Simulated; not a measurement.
# O2AgN, a composed functional: a self-consistent calculation at fixed positions

Program: an electronic-structure code (development build), plane waves with its own PAW datasets. The cell is a crystal's, with a point defect. It was generated, and needn't be a real material.

## Input

Lengths are in Å, energies in eV and positions fractional. Keys for the starting density, mixing and convergence are left out.

```yaml
crystal:
  lattice:
    - [2.634631, 1.565577, 2.902881]
    - [-2.652706, 1.597409, 2.902603]
    - [0.01853, -2.927692, 2.778037]
  atoms:
    - { symbol: O, position: [0.551391, 0.557668, 0.159547] }
    - { symbol: O, position: [0.164036, 0.558089, 0.556884] }
    - { symbol: Ag, position: [0.999447, 0.005378, 0.994309] }
    - { symbol: "N", position: [0.429286, 0.431623, 0.42472] }
kpoints:
  mp_grid: { grid: [5, 5, 5], shift: [0.5, 0.0, 0.0] }
magnetization:
  spin_polarized: false
scf:
  occupations: { method: methfessel_paxton, width: 0.0829 }
  lower_state_search: "off"
hamiltonian:
  pseudopotentials: { kind: paw }
  xc:
    exchange: { pbe: { weight: 1.0, kappa: 1.033, mu: 0.1865 } }
    correlation: pbesol
basis:
  ecutwfc: 420
```

## Result

- Free energy: -9087.7492 eV per cell, -2271.9373 eV per atom (its zero depends on the PAW datasets)
- Energy extrapolated to zero smearing: -9087.7492 eV per cell
- Valence electrons: 36
- k-points at the start of the run: 63
- Spin: not polarised

Electrons near each atom are the smooth valence density's integral over a sphere (radii in Å: O 0.95, Ag 1.40, N 1.02). The spheres may overlap, only waves up to 11 Å⁻¹ are summed, and the values aren't ionic charges.

| Atom | Electrons |
|---|---|
| O 1 | 6.11 |
| O 2 | 6.06 |
| Ag 3 | 17.70 |
| N 4 | 6.57 |

Long-wave Fourier components of the smooth valence density, as the integral over the cell of the density times exp(-iG·r), in electrons:

| h k l | d, Å | Re | Im |
|---|---|---|---|
| 0 1 0 | 4.090 | 2.10 | 1.46 |
| 1 0 0 | 4.057 | 9.34 | -4.24 |
| 0 0 1 | 3.900 | 9.38 | -3.54 |
| 1 1 0 | 3.194 | 18.0 | 3.72 |
| 1 0 1 | 3.089 | 13.0 | 11.6 |
| 0 1 1 | 3.072 | 17.2 | 3.94 |
| 1 1 1 | 2.858 | 10.3 | -11.4 |
| 1 -1 0 | 2.643 | 14.9 | 2.81 |
| 0 1 -1 | 2.625 | 14.8 | -3.03 |
| 1 0 -1 | 2.597 | 7.84 | -0.46 |
| 1 1 -1 | 2.208 | 12.6 | -3.53 |
| 1 -1 1 | 2.199 | 11.2 | -5.63 |
| 1 -1 -1 | 2.177 | 12.4 | 3.01 |
| 0 2 0 | 2.045 | 14.4 | -3.03 |

This state isn't known to be the ground state.
